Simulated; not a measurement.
# Ce2C4, PBE +U: a self-consistent calculation at fixed positions

Program: an electronic-structure code (development build), plane waves with its own PAW datasets. The cell matches entry 1528322 of the Crystallography Open Database, at 1.038 times its volume per atom.

## Input

Lengths are in Å, energies in eV and positions fractional. Keys for the starting density, mixing and convergence are left out.

```yaml
crystal:
  lattice:
    - [0.0, 3.923888, 0.0]
    - [3.923888, 0.0, 0.0]
    - [3.923888, 3.923888, -6.558716]
  atoms:
    - { symbol: Ce, position: [0.0, 0.0, 0.0], spin: 1.0 }
    - { symbol: Ce, position: [0.0, 0.0, 0.5], spin: -1.0 }
    - { symbol: C, position: [0.4011, 0.4011, 0.0989] }
    - { symbol: C, position: [0.4011, 0.4011, 0.5989] }
    - { symbol: C, position: [0.5989, 0.5989, 0.4011] }
    - { symbol: C, position: [0.5989, 0.5989, 0.9011] }
kpoints:
  mp_grid: { grid: [5, 5, 3], shift: [0.5, 0.5, 0.0] }
magnetization:
  spin_polarized: true
scf:
  occupations: { method: fermi_dirac, width: 0.0169 }
hamiltonian:
  pseudopotentials: { kind: paw }
  xc: pbe
  hubbard:
    projectors: atomic
    sites: [{ species: Ce, l: f, u: 4.44, j: 0.7 }]
basis:
  ecutwfc: 420
```

## Result

- Free energy: -14154.0993 eV per cell, -2359.0165 eV per atom (its zero depends on the PAW datasets)
- Energy extrapolated to zero smearing: -14154.0981 eV per cell
- Valence electrons: 40
- k-points at the start of the run: 24
- Spin: collinear
- Total spin moment of the cell: about 0.0 μB

Electrons near each atom are the smooth valence density's integral over a sphere (radii in Å: Ce 1.40, C 1.06). The spheres may overlap, only waves up to 11 Å⁻¹ are summed, and the values aren't ionic charges. The spin moments are the program's own, from other spheres that don't overlap.

| Atom | Electrons | Spin moment, μB |
|---|---|---|
| Ce 1 | 9.26 | 0.95 |
| Ce 2 | 9.26 | -0.95 |
| C 3 | 4.18 | 0.00 |
| C 4 | 4.18 | 0.00 |
| C 5 | 4.18 | 0.00 |
| C 6 | 4.18 | 0.00 |

Long-wave Fourier components of the smooth valence density, as its integral over the cell times exp(-iG·r), in electrons:

| h k l | d, Å | Re | Im |
|---|---|---|---|
| 0 1 0 | 3.367 | 2.33 | 0.00 |
| 1 0 0 | 3.367 | 2.33 | 0.00 |
| 0 1 2 | 3.367 | 2.33 | 0.00 |
| 1 0 2 | 3.367 | 2.33 | 0.00 |
| 0 0 2 | 3.279 | 13.3 | 0.00 |
| 1 1 2 | 2.775 | 16.9 | 0.00 |
| 1 -1 0 | 2.775 | 16.8 | 0.00 |
| 1 1 0 | 2.118 | 5.68 | 0.00 |
| 1 -1 2 | 2.118 | 5.69 | 0.00 |
| 1 -1 -2 | 2.118 | 5.69 | 0.00 |
| 1 1 4 | 2.118 | 5.68 | 0.00 |
| 0 2 2 | 1.962 | 7.46 | 0.00 |
| 2 0 2 | 1.962 | 7.46 | 0.00 |
| 0 1 -2 | 1.910 | 3.60 | 0.00 |

This state isn't known to be the ground state. An open f shell has many self-consistent states, and a run often ends in a higher one.
